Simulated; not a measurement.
# V2Mn4, PBE: a self-consistent calculation at fixed positions

Program: an electronic-structure code (development build), plane waves with its own PAW datasets. The cell is a known structure type with other elements put in, at an estimated volume. It was generated, and needn't be a real material.

## Input

Lengths are in Å, energies in eV and positions fractional. Keys for the starting density, mixing and convergence are left out.

```yaml
crystal:
  lattice:
    - [0.0, 3.317492, 3.317492]
    - [3.317492, 0.0, 3.317492]
    - [3.317492, 3.317492, 0.0]
  atoms:
    - { symbol: V, position: [0.0, 0.0, 0.0] }
    - { symbol: V, position: [0.25, 0.25, 0.25] }
    - { symbol: Mn, position: [0.625, 0.625, 0.625] }
    - { symbol: Mn, position: [0.125, 0.625, 0.625] }
    - { symbol: Mn, position: [0.625, 0.625, 0.125] }
    - { symbol: Mn, position: [0.625, 0.125, 0.625] }
kpoints:
  mp_grid: { grid: [5, 5, 5], shift: [0.0, 0.0, 0.0] }
magnetization:
  spin_polarized: false
scf:
  occupations: { method: fermi_dirac }
  lower_state_search: "off"
hamiltonian:
  pseudopotentials: { kind: paw }
  xc: pbe
basis:
  ecutwfc: 420
```

## Result

- Free energy: -21420.8089 eV per cell, -3570.1348 eV per atom (its zero depends on the PAW datasets)
- Energy extrapolated to zero smearing: -21420.6432 eV per cell
- Valence electrons: 86
- k-points at the start of the run: 10
- Spin: not polarised

Electrons near each atom are the smooth valence density's integral over a sphere (radii in Å: V 1.40, Mn 1.40). The spheres may overlap, only waves up to 11 Å⁻¹ are summed, and the values aren't ionic charges.

| Atom | Electrons |
|---|---|
| V 1 | 12.24 |
| V 2 | 12.24 |
| Mn 3 | 15.28 |
| Mn 4 | 15.28 |
| Mn 5 | 15.28 |
| Mn 6 | 15.28 |

Long-wave Fourier components of the smooth valence density, as its integral over the cell times exp(-iG·r), in electrons:

| h k l | d, Å | Re | Im |
|---|---|---|---|
| 0 0 1 | 3.831 | -7.05 | 7.05 |
| 0 1 0 | 3.831 | -7.05 | 7.05 |
| 1 0 0 | 3.831 | -7.05 | 7.05 |
| 1 1 1 | 3.831 | -7.05 | -7.05 |
| 0 1 -1 | 2.346 | 13.4 | 0.00 |
| 1 0 -1 | 2.346 | 13.4 | 0.00 |
| 1 1 2 | 2.346 | 13.4 | 0.00 |
| 1 -1 0 | 2.346 | 13.4 | 0.00 |
| 1 2 1 | 2.346 | 13.4 | 0.00 |
| 2 1 1 | 2.346 | 13.4 | 0.00 |
| 0 1 2 | 2.001 | 16.1 | 16.1 |
| 0 2 1 | 2.001 | 16.1 | 16.1 |
| 1 0 2 | 2.001 | 16.1 | 16.1 |
| 1 1 -1 | 2.001 | 16.1 | -16.1 |

This state isn't known to be the ground state.
